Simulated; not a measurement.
# Ir2LiO6Ag3, PBE: a self-consistent calculation at fixed positions

Program: an electronic-structure code (development build), plane waves with its own PAW datasets. The cell is strained, with displaced atoms. It was generated, and needn't be a real material.

## Input

Lengths are in Å, energies in eV and positions fractional. Keys for the starting density, mixing and convergence are left out.

```yaml
crystal:
  lattice:
    - [2.540819, 4.554245, 0.062986]
    - [2.86219, -4.739925, 0.128436]
    - [1.612883, -0.018505, -6.151127]
  atoms:
    - { symbol: Ir, position: [0.356619, 0.665542, 0.994222] }
    - { symbol: Ir, position: [0.624535, 0.288172, 0.018126] }
    - { symbol: Li, position: [0.037338, 0.039463, 0.9612] }
    - { symbol: O, position: [0.383824, 0.410921, 0.801681] }
    - { symbol: O, position: [0.587101, 0.571323, 0.189356] }
    - { symbol: O, position: [0.736092, 0.074674, 0.826746] }
    - { symbol: O, position: [0.910821, 0.277222, 0.190146] }
    - { symbol: O, position: [0.266942, 0.931341, 0.18733] }
    - { symbol: O, position: [0.055391, 0.714881, 0.834017] }
    - { symbol: Ag, position: [0.8614, 0.161745, 0.49191] }
    - { symbol: Ag, position: [0.163115, 0.785149, 0.496528] }
    - { symbol: Ag, position: [0.495534, 0.499492, 0.50564] }
kpoints:
  mp_grid: { grid: [4, 4, 3], shift: [0.5, 0.0, 0.0] }
magnetization:
  spin_polarized: false
scf:
  occupations: { method: fermi_dirac }
  lower_state_search: "off"
hamiltonian:
  pseudopotentials: { kind: paw }
  xc: pbe
basis:
  ecutwfc: 420
```

## Result

- Free energy: -50242.0716 eV per cell, -4186.8393 eV per atom (its zero depends on the PAW datasets)
- Energy extrapolated to zero smearing: -50241.9287 eV per cell
- Valence electrons: 130
- k-points at the start of the run: 24
- Spin: not polarised

Electrons near each atom are the smooth valence density's integral over a sphere (radii in Å: Ir 1.40, Li 1.40, O 0.95, Ag 1.40). The spheres may overlap, only waves up to 11 Å⁻¹ are summed, and the values aren't ionic charges.

| Atom | Electrons |
|---|---|
| Ir 1 | 15.97 |
| Ir 2 | 16.13 |
| Li 3 | 3.38 |
| O 4 | 5.74 |
| O 5 | 5.68 |
| O 6 | 5.64 |
| O 7 | 5.68 |
| O 8 | 5.67 |
| O 9 | 5.58 |
| Ag 10 | 18.30 |
| Ag 11 | 18.24 |
| Ag 12 | 18.53 |

Long-wave Fourier components of the smooth valence density, as its integral over the cell times exp(-iG·r), in electrons:

| h k l | d, Å | Re | Im |
|---|---|---|---|
| 0 0 1 | 6.204 | -5.80 | -1.60 |
| 0 1 0 | 4.723 | -13.4 | -0.77 |
| 1 -1 0 | 4.639 | -11.2 | 5.25 |
| 1 0 0 | 4.448 | -12.3 | -3.14 |
| 0 1 1 | 4.161 | -5.72 | -3.90 |
| 1 0 1 | 3.993 | -13.4 | 1.40 |
| 1 -1 1 | 3.734 | -11.9 | -0.60 |
| 1 -1 -1 | 3.696 | -6.02 | -6.23 |
| 0 1 -1 | 3.453 | -0.76 | -2.38 |
| 1 0 -1 | 3.327 | -15.9 | 0.03 |
| 0 0 2 | 3.102 | 42.2 | 1.32 |
| 0 1 2 | 2.856 | -9.54 | 4.83 |
| 1 0 2 | 2.808 | -6.17 | 2.99 |
| 1 -2 0 | 2.752 | -34.0 | 4.98 |

This state isn't known to be the ground state.
